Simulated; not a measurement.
# La2Se2, r2SCAN0: a self-consistent calculation at fixed positions

Program: an electronic-structure code (development build), plane waves with its own PAW datasets. The cell is strained, with displaced atoms. It was generated, and needn't be a real material.

## Input

Lengths are in Å, energies in eV and positions fractional. Keys for the starting density, mixing and convergence are left out.

```yaml
crystal:
  lattice:
    - [-3.015475, 0.001392, 3.023474]
    - [3.008177, 0.000226, 3.016177]
    - [-0.001166, 6.034277, 0.001618]
  atoms:
    - { symbol: La, position: [0.046457, 0.937084, 0.995363] }
    - { symbol: La, position: [0.483638, 0.502769, 0.544214] }
    - { symbol: Se, position: [0.99687, 0.056894, 0.482693] }
    - { symbol: Se, position: [0.54987, 0.47195, 0.007512] }
kpoints:
  mp_grid: { grid: [3, 3, 2], shift: [0, 0, 0] }
magnetization:
  spin_polarized: false
scf:
  occupations: { method: methfessel_paxton, width: 0.0726 }
hamiltonian:
  pseudopotentials: { kind: paw }
  xc: r2scan0
basis:
  ecutwfc: 500
```

## Result

The hybrid ran on the mesh above. Its free energy and density were then corrected to a 4×4×3 mesh, by adding the change that an r2SCAN run showed between the two meshes.

- Free energy: -23492.5645 eV per cell, -5873.1411 eV per atom (its zero depends on the PAW datasets)
- Valence electrons: 54
- k-points at the start of the run: 10
- Spin: not polarised

Electrons near each atom are the smooth valence density's integral over a sphere (radii in Å: La 1.40, Se 1.40). The spheres may overlap, only waves up to 11 Å⁻¹ are summed, and the values aren't ionic charges.

| Atom | Electrons |
|---|---|
| La 1 | 8.19 |
| La 2 | 8.21 |
| Se 3 | 15.25 |
| Se 4 | 15.29 |

Long-wave Fourier components of the smooth valence density, as the integral over the cell of the density times exp(-iG·r), in electrons:

| h k l | d, Å | Re | Im |
|---|---|---|---|
| 0 0 1 | 6.034 | 0.37 | 0.28 |
| 1 0 0 | 4.270 | 0.41 | 1.83 |
| 0 1 0 | 4.260 | -1.13 | -4.35 |
| 1 0 1 | 3.487 | -13.4 | 0.52 |
| 1 0 -1 | 3.485 | -14.2 | 4.51 |
| 0 1 1 | 3.480 | -14.2 | 2.02 |
| 0 1 -1 | 3.480 | -12.9 | 5.84 |
| 1 1 0 | 3.020 | 29.2 | -4.39 |
| 0 0 2 | 3.017 | 29.0 | -0.53 |
| 1 -1 0 | 3.012 | 26.8 | -3.15 |
| 1 1 1 | 2.701 | 0.13 | 1.49 |
| 1 1 -1 | 2.700 | 1.17 | 2.57 |
| 1 -1 1 | 2.695 | -0.87 | -11.4 |
| 1 -1 -1 | 2.694 | -1.16 | -10.3 |

This state isn't known to be the ground state.
